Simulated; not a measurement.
# Ni5Dy, PBE: a self-consistent calculation at fixed positions

Program: an electronic-structure code (development build), plane waves with its own PAW datasets. The cell matches entry 2310274 of the Crystallography Open Database, at 1.015 times its volume per atom.

## Input

Lengths are in Å, energies in eV and positions fractional. Keys for the starting density, mixing and convergence are left out.

```yaml
crystal:
  lattice:
    - [4.89988085, 0.0, 0.0]
    - [-2.44994042, 4.24341781, 0.0]
    - [0.0, 0.0, 3.98705745]
  atoms:
    - { symbol: Ni, position: [0.3333, 0.6667, 0.0], spin: 2.0 }
    - { symbol: Ni, position: [0.6666, 0.3333, 0.0], spin: 2.0 }
    - { symbol: Dy, position: [0.0, 0.0, 0.0], spin: 5.0 }
    - { symbol: Ni, position: [0.5, 0.0, 0.5], spin: 2.0 }
    - { symbol: Ni, position: [0.5, 0.5, 0.5], spin: 2.0 }
    - { symbol: Ni, position: [0.0, 0.5, 0.5], spin: 2.0 }
kpoints:
  mp_grid: { grid: [4, 4, 5], shift: [0.0, 0.0, 0.5] }
magnetization:
  spin_polarized: true
scf:
  occupations: { method: fermi_dirac }
hamiltonian:
  pseudopotentials: { kind: paw }
  xc: pbe
basis:
  ecutwfc: 420
```

## Result

- Free energy: -39805.8533 eV per cell, -6634.3089 eV per atom (its zero depends on the PAW datasets)
- Energy extrapolated to zero smearing: -39805.6670 eV per cell
- Valence electrons: 110
- k-points at the start of the run: 42 (the crystal's symmetry wasn't imposed)
- Spin: collinear
- Total spin moment of the cell: about 6.5 μB

Electrons near each atom are the smooth valence density's integral over a sphere (radii in Å: Ni 1.38, Dy 1.40). The spheres may overlap, only waves up to 11 Å⁻¹ are summed, and the values aren't ionic charges. The spin moments are the program's own, from other spheres that don't overlap.

| Atom | Electrons | Spin moment, μB |
|---|---|---|
| Ni 1 | 17.87 | 0.36 |
| Ni 2 | 17.87 | 0.36 |
| Dy 3 | 17.81 | 4.75 |
| Ni 4 | 17.88 | 0.39 |
| Ni 5 | 17.88 | 0.39 |
| Ni 6 | 17.88 | 0.39 |

Long-wave Fourier components of the smooth valence density, as its integral over the cell times exp(-iG·r), in electrons:

| h k l | d, Å | Re | Im |
|---|---|---|---|
| 1 0 0 | 4.243 | -15.7 | 0.00 |
| 1 -1 0 | 4.243 | -15.7 | 0.00 |
| 0 1 0 | 4.243 | -15.7 | 0.00 |
| 0 0 1 | 3.987 | -0.25 | 0.00 |
| 1 0 1 | 2.906 | 12.3 | 0.00 |
| 1 0 -1 | 2.906 | 12.3 | 0.00 |
| 1 -1 1 | 2.906 | 12.3 | 0.00 |
| 1 -1 -1 | 2.906 | 12.3 | 0.00 |
| 0 1 1 | 2.906 | 12.3 | 0.00 |
| 0 1 -1 | 2.906 | 12.3 | 0.00 |
| 2 -1 0 | 2.450 | 22.7 | 0.02 |
| 1 1 0 | 2.450 | 22.7 | 0.01 |
| 1 -2 0 | 2.450 | 22.7 | 0.01 |
| 2 0 0 | 2.122 | 31.0 | -0.01 |

This state isn't known to be the ground state. An open f shell has many self-consistent states, and a run often ends in a higher one.
